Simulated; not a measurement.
# Be6WSr2Pt, HSE06: a self-consistent calculation at fixed positions

Program: an electronic-structure code (development build), plane waves with its own PAW datasets. The cell is a known structure type with other elements put in, at an estimated volume. It was generated, and needn't be a real material.

## Input

Lengths are in Å, energies in eV and positions fractional. Keys for the starting density, mixing and convergence are left out.

```yaml
crystal:
  lattice:
    - [0.0, 4.131615, 4.131615]
    - [4.131615, 0.0, 4.131615]
    - [4.131615, 4.131615, 0.0]
  atoms:
    - { symbol: Be, position: [0.75, 0.25, 0.25] }
    - { symbol: Be, position: [0.25, 0.75, 0.25] }
    - { symbol: Be, position: [0.25, 0.75, 0.75] }
    - { symbol: Be, position: [0.75, 0.25, 0.75] }
    - { symbol: Be, position: [0.25, 0.25, 0.75] }
    - { symbol: Be, position: [0.75, 0.75, 0.25] }
    - { symbol: W, position: [0.0, 0.0, 0.0] }
    - { symbol: Sr, position: [0.25, 0.25, 0.25] }
    - { symbol: Sr, position: [0.75, 0.75, 0.75] }
    - { symbol: Pt, position: [0.5, 0.5, 0.5] }
kpoints:
  mp_grid: { grid: [2, 2, 2], shift: [0, 0, 0] }
magnetization:
  spin_polarized: false
scf:
  occupations: { method: fermi_dirac }
hamiltonian:
  pseudopotentials: { kind: paw }
  xc: hse06
basis:
  ecutwfc: 420
```

## Result

The hybrid ran on the mesh above. Its free energy and density were then corrected to a 4×4×4 mesh, by adding the change that a PBE run showed between the two meshes.

- Free energy: -30556.0557 eV per cell, -3055.6056 eV per atom (its zero depends on the PAW datasets)
- Valence electrons: 64
- k-points at the start of the run: 3
- Spin: not polarised

Electrons near each atom are the smooth valence density's integral over a sphere (radii in Å: Be 1.31, W 1.40, Sr 1.40, Pt 1.40). The spheres may overlap, only waves up to 11 Å⁻¹ are summed, and the values aren't ionic charges.

| Atom | Electrons |
|---|---|
| Be 1 | 2.64 |
| Be 2 | 2.64 |
| Be 3 | 2.64 |
| Be 4 | 2.64 |
| Be 5 | 2.64 |
| Be 6 | 2.64 |
| W 7 | 13.40 |
| Sr 8 | 8.21 |
| Sr 9 | 8.21 |
| Pt 10 | 17.75 |

Long-wave Fourier components of the smooth valence density, as its integral over the cell times exp(-iG·r), in electrons:

| h k l | d, Å | Re | Im |
|---|---|---|---|
| 0 0 1 | 4.771 | -3.64 | 0.00 |
| 0 1 0 | 4.771 | -3.64 | 0.00 |
| 1 0 0 | 4.771 | -3.64 | 0.00 |
| 1 1 1 | 4.771 | -3.64 | 0.00 |
| 0 1 1 | 4.132 | 13.1 | 0.00 |
| 1 0 1 | 4.132 | 13.1 | 0.00 |
| 1 1 0 | 4.132 | 13.1 | 0.00 |
| 0 1 -1 | 2.921 | 25.7 | 0.00 |
| 1 0 -1 | 2.921 | 25.7 | 0.00 |
| 1 1 2 | 2.921 | 25.7 | 0.00 |
| 1 2 1 | 2.921 | 25.7 | 0.00 |
| 1 -1 0 | 2.921 | 25.7 | 0.00 |
| 2 1 1 | 2.921 | 25.7 | 0.00 |
| 0 1 2 | 2.491 | -3.14 | 0.00 |

This state isn't known to be the ground state.
